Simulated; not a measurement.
# S4Cu2Sc2, r2SCAN +U: a self-consistent calculation at fixed positions

Program: an electronic-structure code (development build), plane waves with its own PAW datasets. The cell matches entry 1527295 of the Crystallography Open Database, at 0.981 times its volume per atom.

## Input

Lengths are in Å, energies in eV and positions fractional. Keys for the starting density, mixing and convergence are left out.

```yaml
crystal:
  lattice:
    - [1.85452495, 3.21212881, 0.0]
    - [5.56357484, -3.21212881, 0.0]
    - [0.0, 0.0, 6.05838969]
  atoms:
    - { symbol: S, position: [0.0, 0.3333, 0.776] }
    - { symbol: S, position: [0.5, 0.8333, 0.776] }
    - { symbol: S, position: [0.0, 0.6667, 0.2542] }
    - { symbol: S, position: [0.5, 0.1667, 0.2542] }
    - { symbol: Cu, position: [0.0, 0.3333, 0.4126] }
    - { symbol: Cu, position: [0.5, 0.8333, 0.4126] }
    - { symbol: Sc, position: [0.0, 0.0, 0.0] }
    - { symbol: Sc, position: [0.5, 0.5, 0.0] }
kpoints:
  mp_grid: { grid: [5, 3, 3], shift: [0.0, 0.0, 0.5] }
magnetization:
  spin_polarized: true
scf:
  occupations: { method: gaussian, width: 0.0999 }
hamiltonian:
  pseudopotentials: { kind: paw }
  xc: r2scan
  hubbard:
    projectors: atomic
    sites: [{ species: Cu, l: d, u: 3.12, j: 0.66 }]
basis:
  ecutwfc: 500
```

## Result

- Free energy: -21178.5018 eV per cell, -2647.3127 eV per atom (its zero depends on the PAW datasets)
- Energy extrapolated to zero smearing: -21178.5018 eV per cell
- Valence electrons: 84
- k-points at the start of the run: 15
- Spin: collinear, with every site's spin moment under 0.01 μB

Electrons near each atom are the smooth valence density's integral over a sphere (radii in Å: S 1.32, Cu 1.40, Sc 1.40). The spheres may overlap, only waves up to 11 Å⁻¹ are summed, and the values aren't ionic charges.

| Atom | Electrons |
|---|---|
| S 1 | 5.55 |
| S 2 | 5.55 |
| S 3 | 5.56 |
| S 4 | 5.56 |
| Cu 5 | 18.80 |
| Cu 6 | 18.80 |
| Sc 7 | 9.56 |
| Sc 8 | 9.56 |

Long-wave Fourier components of the smooth valence density, as its integral over the cell times exp(-iG·r), in electrons:

| h k l | d, Å | Re | Im |
|---|---|---|---|
| 0 0 1 | 6.058 | -10.3 | -18.4 |
| 0 2 0 | 3.212 | -7.80 | 26.0 |
| 1 1 0 | 3.212 | -7.78 | -26.0 |
| 1 -1 0 | 3.212 | -7.78 | 26.0 |
| 0 0 2 | 3.029 | 15.5 | 28.1 |
| 0 2 1 | 2.838 | 28.3 | -12.7 |
| 0 2 -1 | 2.838 | 19.0 | -27.7 |
| 1 1 1 | 2.838 | 19.0 | 27.7 |
| 1 1 -1 | 2.838 | 28.3 | 12.8 |
| 1 -1 1 | 2.838 | 28.3 | -12.8 |
| 1 -1 -1 | 2.838 | 19.0 | -27.7 |
| 0 2 2 | 2.204 | -13.8 | -1.60 |
| 0 2 -2 | 2.204 | 25.8 | 21.2 |
| 1 1 2 | 2.204 | 25.8 | -21.2 |

This state isn't known to be the ground state.
